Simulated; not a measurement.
# Bi4Pb2CdS9, PBE: a self-consistent calculation at fixed positions

Program: an electronic-structure code (development build), plane waves with its own PAW datasets. The cell is strained, with displaced atoms. It was generated, and needn't be a real material.

## Input

Lengths are in Å, energies in eV and positions fractional. Keys for the starting density, mixing and convergence are left out.

```yaml
crystal:
  lattice:
    - [-0.132597, 4.100359, -0.128669]
    - [6.650303, -2.267638, 0.096169]
    - [2.527213, 0.39298, -14.923766]
  atoms:
    - { symbol: Bi, position: [0.748686, 0.49368, 0.877771] }
    - { symbol: Bi, position: [0.256859, 0.505648, 0.127239] }
    - { symbol: Bi, position: [0.346581, 0.693811, 0.563434] }
    - { symbol: Bi, position: [0.651892, 0.308257, 0.433795] }
    - { symbol: Pb, position: [0.055272, 0.092224, 0.682727] }
    - { symbol: Pb, position: [0.942541, 0.902279, 0.315218] }
    - { symbol: Cd, position: [0.020545, 0.001261, 0.00054] }
    - { symbol: S, position: [0.635561, 0.262787, 0.034709] }
    - { symbol: S, position: [0.375608, 0.724117, 0.962841] }
    - { symbol: S, position: [0.11187, 0.225939, 0.842946] }
    - { symbol: S, position: [0.87432, 0.765097, 0.153684] }
    - { symbol: S, position: [0.995918, 0.999985, 0.500872] }
    - { symbol: S, position: [0.709778, 0.40468, 0.61113] }
    - { symbol: S, position: [0.291734, 0.589565, 0.387007] }
    - { symbol: S, position: [0.417723, 0.814546, 0.726733] }
    - { symbol: S, position: [0.598681, 0.193409, 0.272447] }
kpoints:
  mp_grid: { grid: [5, 3, 2], shift: [0.0, 0.0, 0.5] }
magnetization:
  spin_polarized: false
scf:
  occupations: { method: fermi_dirac }
  lower_state_search: "off"
hamiltonian:
  pseudopotentials: { kind: paw }
  xc: pbe
basis:
  ecutwfc: 420
```

## Result

- Free energy: -89777.9220 eV per cell, -5611.1201 eV per atom (its zero depends on the PAW datasets)
- Energy extrapolated to zero smearing: -89777.9139 eV per cell
- Valence electrons: 162
- k-points at the start of the run: 15
- Spin: not polarised

Electrons near each atom are the smooth valence density's integral over a sphere (radii in Å: Bi 1.40, Pb 1.40, Cd 1.40, S 1.32). The spheres may overlap, only waves up to 11 Å⁻¹ are summed, and the values aren't ionic charges.

| Atom | Electrons |
|---|---|
| Bi 1 | 12.61 |
| Bi 2 | 12.61 |
| Bi 3 | 12.66 |
| Bi 4 | 12.67 |
| Pb 5 | 11.97 |
| Pb 6 | 11.93 |
| Cd 7 | 18.64 |
| S 8 | 5.27 |
| S 9 | 5.25 |
| S 10 | 5.28 |
| S 11 | 5.32 |
| S 12 | 5.29 |
| S 13 | 5.28 |
| S 14 | 5.30 |
| S 15 | 5.26 |
| S 16 | 5.26 |

Long-wave Fourier components of the smooth valence density, as its integral over the cell times exp(-iG·r), in electrons:

| h k l | d, Å | Re | Im |
|---|---|---|---|
| 0 0 1 | 14.914 | 4.06 | -0.54 |
| 0 0 2 | 7.457 | 22.4 | -0.05 |
| 0 1 0 | 6.483 | 3.93 | -0.10 |
| 0 1 1 | 6.341 | 4.57 | 0.79 |
| 0 1 -1 | 5.616 | -2.57 | -1.18 |
| 0 1 2 | 5.350 | 7.50 | -0.90 |
| 0 0 3 | 4.971 | 15.7 | 0.85 |
| 0 1 -2 | 4.536 | -10.3 | 0.66 |
| 0 1 3 | 4.303 | 26.9 | -1.23 |
| 1 -1 0 | 3.985 | 18.5 | -1.43 |
| 1 -1 1 | 3.860 | 13.8 | -1.99 |
| 1 -1 -1 | 3.840 | 17.1 | -1.53 |
| 1 0 0 | 3.817 | 16.7 | -1.07 |
| 1 0 1 | 3.797 | 18.0 | -1.19 |

This state isn't known to be the ground state.
